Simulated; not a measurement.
# Pb2Li2, a composed functional: a self-consistent calculation at fixed positions

Program: an electronic-structure code (development build), plane waves with its own PAW datasets. The cell is strained, with displaced atoms. It was generated, and needn't be a real material.

## Input

Lengths are in Å, energies in eV and positions fractional. Keys for the starting density, mixing and convergence are left out.

```yaml
crystal:
  lattice:
    - [3.596306, 0.055369, -3.396206]
    - [-0.012468, 3.450749, -0.067838]
    - [3.511062, -0.080306, 3.310962]
  atoms:
    - { symbol: Pb, position: [0.942754, 0.990412, 0.127007] }
    - { symbol: Pb, position: [0.54471, 0.020282, 0.489492] }
    - { symbol: Li, position: [0.978365, 0.448735, 0.526503] }
    - { symbol: Li, position: [0.545224, 0.539421, 0.957785] }
kpoints:
  mp_grid: { grid: [2, 3, 2], shift: [0, 0, 0] }
magnetization:
  spin_polarized: false
scf:
  occupations: { method: fermi_dirac }
hamiltonian:
  pseudopotentials: { kind: paw }
  xc: { preset: r2scan0, exx: 0.053 }
basis:
  ecutwfc: 500
```

## Result

The hybrid ran on the mesh above. Its free energy and density were then corrected to a 4×5×4 mesh, by adding the change that an r2SCAN run showed between the two meshes.

- Free energy: -24250.4397 eV per cell, -6062.6099 eV per atom (its zero depends on the PAW datasets)
- Valence electrons: 34
- k-points at the start of the run: 8
- Spin: not polarised

Electrons near each atom are the smooth valence density's integral over a sphere (radii in Å: Pb 1.40, Li 1.40). The spheres may overlap, only waves up to 11 Å⁻¹ are summed, and the values aren't ionic charges.

| Atom | Electrons |
|---|---|
| Pb 1 | 12.29 |
| Pb 2 | 12.27 |
| Li 3 | 2.88 |
| Li 4 | 2.73 |

Long-wave Fourier components of the smooth valence density, as its integral over the cell times exp(-iG·r), in electrons:

| h k l | d, Å | Re | Im |
|---|---|---|---|
| 1 0 0 | 4.937 | -0.18 | 7.80 |
| 0 0 1 | 4.816 | -3.25 | -7.34 |
| 1 0 1 | 3.553 | 12.5 | -5.54 |
| 0 1 0 | 3.449 | 13.3 | -0.72 |
| 1 0 -1 | 3.351 | 7.78 | 5.31 |
| 1 1 0 | 2.860 | -0.09 | 3.96 |
| 0 1 -1 | 2.850 | -2.28 | 8.41 |
| 1 -1 0 | 2.796 | -0.20 | 3.31 |
| 0 1 1 | 2.760 | -1.78 | -3.86 |
| 1 -1 1 | 2.484 | 14.3 | -3.56 |
| 2 0 0 | 2.469 | 12.4 | 0.29 |
| 1 1 1 | 2.465 | 14.1 | -4.09 |
| 1 1 -1 | 2.453 | 9.67 | 2.60 |
| 0 0 2 | 2.408 | 8.41 | -4.60 |

This state isn't known to be the ground state.
